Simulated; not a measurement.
# Pt4As8, a composed functional: a self-consistent calculation at fixed positions

Program: an electronic-structure code (development build), plane waves with its own PAW datasets. The cell is a crystal's, with a point defect. It was generated, and needn't be a real material.

## Input

Lengths are in Å, energies in eV and positions fractional. Keys for the starting density, mixing and convergence are left out.

```yaml
crystal:
  lattice:
    - [6.036081, 0.032543, 0.251344]
    - [0.032543, 6.004444, 0.055108]
    - [0.251344, 0.055108, 5.855898]
  atoms:
    - { symbol: Pt, position: [0.004541, 0.976374, 0.9825] }
    - { symbol: Pt, position: [0.510369, 0.971162, 0.509333] }
    - { symbol: As, position: [0.440552, 0.501474, 0.989902] }
    - { symbol: Pt, position: [0.950496, 0.48242, 0.487241] }
    - { symbol: As, position: [0.361503, 0.349974, 0.404793] }
    - { symbol: As, position: [0.12529, 0.579708, 0.882509] }
    - { symbol: Pt, position: [0.874714, 0.110578, 0.620357] }
    - { symbol: As, position: [0.670027, 0.904046, 0.146944] }
    - { symbol: As, position: [0.576235, 0.619328, 0.597499] }
    - { symbol: As, position: [0.86971, 0.369382, 0.091176] }
    - { symbol: As, position: [0.125878, 0.859549, 0.4082] }
    - { symbol: As, position: [0.349161, 0.095649, 0.891265] }
kpoints:
  mp_grid: { grid: [3, 3, 3], shift: [0.5, 0.5, 0.5] }
magnetization:
  spin_polarized: false
scf:
  occupations: { method: fermi_dirac }
  lower_state_search: "off"
hamiltonian:
  pseudopotentials: { kind: paw }
  xc: { exchange: { pbe: 0.42, slater: 0.58 }, correlation: pbe }
basis:
  ecutwfc: 420
```

## Result

- Free energy: -87529.5388 eV per cell, -7294.1282 eV per atom (its zero depends on the PAW datasets)
- Energy extrapolated to zero smearing: -87529.4429 eV per cell
- Valence electrons: 192
- k-points at the start of the run: 14
- Spin: not polarised

Electrons near each atom are the smooth valence density's integral over a sphere (radii in Å: Pt 1.40, As 1.40). The spheres may overlap, only waves up to 11 Å⁻¹ are summed, and the values aren't ionic charges.

| Atom | Electrons |
|---|---|
| Pt 1 | 17.57 |
| Pt 2 | 17.57 |
| As 3 | 14.44 |
| Pt 4 | 17.26 |
| As 5 | 14.13 |
| As 6 | 14.60 |
| Pt 7 | 17.28 |
| As 8 | 14.47 |
| As 9 | 14.59 |
| As 10 | 14.20 |
| As 11 | 14.12 |
| As 12 | 14.36 |

Long-wave Fourier components of the smooth valence density, as its integral over the cell times exp(-iG·r), in electrons:

| h k l | d, Å | Re | Im |
|---|---|---|---|
| 1 0 0 | 6.019 | 6.97 | -0.66 |
| 0 1 0 | 6.003 | 6.21 | -1.26 |
| 0 0 1 | 5.840 | -7.44 | 5.37 |
| 1 0 1 | 4.380 | 14.4 | -6.32 |
| 1 1 0 | 4.271 | 0.89 | 2.24 |
| 1 -1 0 | 4.230 | -1.22 | 10.1 |
| 0 1 1 | 4.224 | 1.10 | -2.67 |
| 0 1 -1 | 4.149 | -1.87 | -3.45 |
| 1 0 -1 | 4.025 | 2.29 | -7.36 |
| 1 1 1 | 3.573 | 15.7 | 15.7 |
| 1 -1 1 | 3.504 | 8.61 | 1.58 |
| 1 -1 -1 | 3.353 | 14.5 | -1.01 |
| 1 1 -1 | 3.334 | 6.59 | 1.39 |
| 2 0 0 | 3.010 | 32.5 | 14.6 |

This state isn't known to be the ground state.
